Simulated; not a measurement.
# Te10Hf2, PBE: a self-consistent calculation at fixed positions

Program: an electronic-structure code (development build), plane waves with its own PAW datasets. The cell is a known structure type with other elements put in, then strained and with its atoms displaced. It was generated, and needn't be a real material.

## Input

Lengths are in Å, energies in eV and positions fractional. Keys for the starting density, mixing and convergence are left out.

```yaml
crystal:
  lattice:
    - [3.939351, 0.01913, 0.045169]
    - [1.934797, -7.479461, -0.001532]
    - [-0.156044, -0.045696, -13.957002]
  atoms:
    - { symbol: Te, position: [0.65094, 0.678887, 0.746386] }
    - { symbol: Te, position: [0.322502, 0.338498, 0.253533] }
    - { symbol: Te, position: [0.212293, 0.584224, 0.561908] }
    - { symbol: Te, position: [0.809119, 0.413037, 0.064601] }
    - { symbol: Te, position: [0.771375, 0.42775, 0.434924] }
    - { symbol: Te, position: [0.222692, 0.578594, 0.935909] }
    - { symbol: Hf, position: [0.326884, 0.367771, 0.752218] }
    - { symbol: Hf, position: [0.662165, 0.631122, 0.248748] }
    - { symbol: Te, position: [0.937734, 0.136333, 0.850399] }
    - { symbol: Te, position: [0.065082, 0.857222, 0.346708] }
    - { symbol: Te, position: [0.067319, 0.856289, 0.149803] }
    - { symbol: Te, position: [0.92095, 0.138341, 0.651968] }
kpoints:
  mp_grid: { grid: [5, 3, 2], shift: [0.5, 0.0, 0.5] }
magnetization:
  spin_polarized: false
scf:
  occupations: { method: gaussian, width: 0.0127 }
  lower_state_search: "off"
hamiltonian:
  pseudopotentials: { kind: paw }
  xc: pbe
basis:
  ecutwfc: 420
```

## Result

- Free energy: -101247.5049 eV per cell, -8437.2921 eV per atom (its zero depends on the PAW datasets)
- Energy extrapolated to zero smearing: -101247.5049 eV per cell
- Valence electrons: 212
- k-points at the start of the run: 15
- Spin: not polarised

Electrons near each atom are the smooth valence density's integral over a sphere (radii in Å: Te 1.40, Hf 1.40). The spheres may overlap, only waves up to 11 Å⁻¹ are summed, and the values aren't ionic charges.

| Atom | Electrons |
|---|---|
| Te 1 | 14.06 |
| Te 2 | 14.11 |
| Te 3 | 14.03 |
| Te 4 | 14.02 |
| Te 5 | 14.05 |
| Te 6 | 14.02 |
| Hf 7 | 23.84 |
| Hf 8 | 23.92 |
| Te 9 | 14.11 |
| Te 10 | 14.12 |
| Te 11 | 14.13 |
| Te 12 | 14.10 |

Long-wave Fourier components of the smooth valence density, as its integral over the cell times exp(-iG·r), in electrons:

| h k l | d, Å | Re | Im |
|---|---|---|---|
| 0 0 1 | 13.954 | 0.26 | -0.42 |
| 0 1 0 | 7.489 | -60.1 | 1.64 |
| 0 0 2 | 6.977 | -54.9 | 0.54 |
| 0 1 1 | 6.616 | 35.3 | 0.94 |
| 0 1 -1 | 6.581 | -33.9 | -3.83 |
| 0 1 2 | 5.121 | 1.68 | -1.51 |
| 0 1 -2 | 5.089 | -0.97 | 0.35 |
| 0 0 3 | 4.651 | 0.31 | 0.07 |
| 0 1 3 | 3.962 | -19.3 | -0.95 |
| 0 1 -3 | 3.940 | 20.7 | 0.04 |
| 1 0 0 | 3.818 | 19.6 | -1.45 |
| 1 1 0 | 3.800 | 28.9 | 0.21 |
| 0 2 0 | 3.744 | -0.29 | 0.60 |
| 1 0 -1 | 3.705 | -14.6 | -0.33 |

This state isn't known to be the ground state.
